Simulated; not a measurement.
# Y2Os4Si4, PBE: a self-consistent calculation at fixed positions

Program: an electronic-structure code (development build), plane waves with its own PAW datasets. The cell is strained, with displaced atoms. It was generated, and needn't be a real material.

## Input

Lengths are in Å, energies in eV and positions fractional. Keys for the starting density, mixing and convergence are left out.

```yaml
crystal:
  lattice:
    - [-2.058127, 2.064478, 4.829541]
    - [4.108038, -0.018401, 0.004347]
    - [2.021325, 6.137759, -4.821488]
  atoms:
    - { symbol: "Y", position: [0.003391, 0.000731, 0.000757] }
    - { symbol: "Y", position: [0.501728, 0.995829, 0.496702] }
    - { symbol: Os, position: [0.136277, 0.257836, 0.627307] }
    - { symbol: Os, position: [0.643853, 0.262539, 0.118308] }
    - { symbol: Os, position: [0.357752, 0.748719, 0.874908] }
    - { symbol: Os, position: [0.869045, 0.776507, 0.37861] }
    - { symbol: Si, position: [0.066949, 0.402696, 0.320319] }
    - { symbol: Si, position: [0.558115, 0.360439, 0.813659] }
    - { symbol: Si, position: [0.441446, 0.625356, 0.199675] }
    - { symbol: Si, position: [0.950418, 0.613022, 0.67793] }
kpoints:
  mp_grid: { grid: [4, 5, 3], shift: [0.5, 0.5, 0.5] }
magnetization:
  spin_polarized: false
scf:
  occupations: { method: fermi_dirac }
  lower_state_search: "off"
hamiltonian:
  pseudopotentials: { kind: paw }
  xc: pbe
basis:
  ecutwfc: 420
```

## Result

- Free energy: -55785.1672 eV per cell, -5578.5167 eV per atom (its zero depends on the PAW datasets)
- Energy extrapolated to zero smearing: -55785.0738 eV per cell
- Valence electrons: 102
- k-points at the start of the run: 30
- Spin: not polarised

Electrons near each atom are the smooth valence density's integral over a sphere (radii in Å: Y 1.40, Os 1.40, Si 1.40). The spheres may overlap, only waves up to 11 Å⁻¹ are summed, and the values aren't ionic charges.

| Atom | Electrons |
|---|---|
| Y 1 | 8.90 |
| Y 2 | 8.92 |
| Os 3 | 15.33 |
| Os 4 | 15.17 |
| Os 5 | 15.21 |
| Os 6 | 15.30 |
| Si 7 | 4.26 |
| Si 8 | 4.26 |
| Si 9 | 4.09 |
| Si 10 | 4.45 |

Long-wave Fourier components of the smooth valence density, as its integral over the cell times exp(-iG·r), in electrons:

| h k l | d, Å | Re | Im |
|---|---|---|---|
| 0 0 1 | 7.544 | -0.20 | 0.48 |
| 1 0 0 | 5.070 | 1.18 | -0.56 |
| 1 0 -1 | 4.830 | -35.3 | 0.26 |
| 0 1 0 | 3.783 | 8.23 | 0.08 |
| 1 0 1 | 3.777 | 11.4 | 0.12 |
| 1 -1 -1 | 3.777 | 3.90 | -0.76 |
| 0 0 2 | 3.772 | 9.40 | 0.46 |
| 1 -1 0 | 3.620 | -0.02 | 1.13 |
| 0 1 1 | 3.598 | -0.58 | -1.93 |
| 1 0 -2 | 3.493 | -0.96 | 1.87 |
| 0 1 -1 | 3.201 | -1.69 | 0.19 |
| 1 -1 -2 | 3.178 | 0.53 | -1.44 |
| 1 -1 1 | 2.915 | -21.1 | -2.63 |
| 0 1 2 | 2.889 | -21.0 | 2.55 |

This state isn't known to be the ground state.
